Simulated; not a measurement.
# NaCl, a composed functional: a self-consistent calculation at fixed positions

Program: an electronic-structure code (development build), plane waves with its own PAW datasets. The cell matches entry 9003308 of the Crystallography Open Database, at 1.047 times its volume per atom.

## Input

Lengths are in Å, energies in eV and positions fractional. Keys for the starting density, mixing and convergence are left out.

```yaml
crystal:
  lattice:
    - [0.0, 2.86375932, 2.86375932]
    - [2.86375932, 0.0, 2.86375932]
    - [2.86375932, 2.86375932, 0.0]
  atoms:
    - { symbol: Na, position: [0.0, 0.0, 0.0] }
    - { symbol: Cl, position: [0.5, 0.5, 0.5] }
kpoints:
  mp_grid: { grid: [3, 3, 3], shift: [0, 0, 0] }
magnetization:
  spin_polarized: false
scf:
  occupations: { method: fermi_dirac }
hamiltonian:
  pseudopotentials: { kind: paw }
  xc:
    exchange: pbe
    correlation: pbe
    exx: { coeff: 0.432, omega: 0.238 }
basis:
  ecutwfc: 420
```

## Result

The hybrid ran on the mesh above. Its free energy and density were then corrected to a 5×5×5 mesh, by adding the change that a PBE run showed between the two meshes.

- Free energy: -2571.1841 eV per cell, -1285.5921 eV per atom (its zero depends on the PAW datasets)
- Valence electrons: 16
- k-points at the start of the run: 4
- Spin: not polarised

Electrons near each atom are the smooth valence density's integral over a sphere (radii in Å: Na 1.40, Cl 1.28). The spheres may overlap, only waves up to 11 Å⁻¹ are summed, and the values aren't ionic charges.

| Atom | Electrons |
|---|---|
| Na 1 | 8.21 |
| Cl 2 | 6.27 |

Long-wave Fourier components of the smooth valence density, as its integral over the cell times exp(-iG·r), in electrons:

| h k l | d, Å | Re | Im |
|---|---|---|---|
| 0 1 0 | 3.307 | 2.84 | 0.00 |
| 1 0 0 | 3.307 | 2.84 | 0.00 |
| 0 0 1 | 3.307 | 2.84 | 0.00 |
| 1 1 1 | 3.307 | 2.84 | 0.00 |
| 0 1 1 | 2.864 | 9.86 | 0.00 |
| 1 0 1 | 2.864 | 9.86 | 0.00 |
| 1 1 0 | 2.864 | 9.86 | 0.00 |
| 0 1 -1 | 2.025 | 6.81 | 0.00 |
| 1 0 -1 | 2.025 | 6.81 | 0.00 |
| 1 1 2 | 2.025 | 6.81 | 0.00 |
| 1 2 1 | 2.025 | 6.81 | 0.00 |
| 1 -1 0 | 2.025 | 6.81 | 0.00 |
| 2 1 1 | 2.025 | 6.81 | 0.00 |
| 0 2 1 | 1.727 | 4.04 | 0.00 |

This state isn't known to be the ground state.
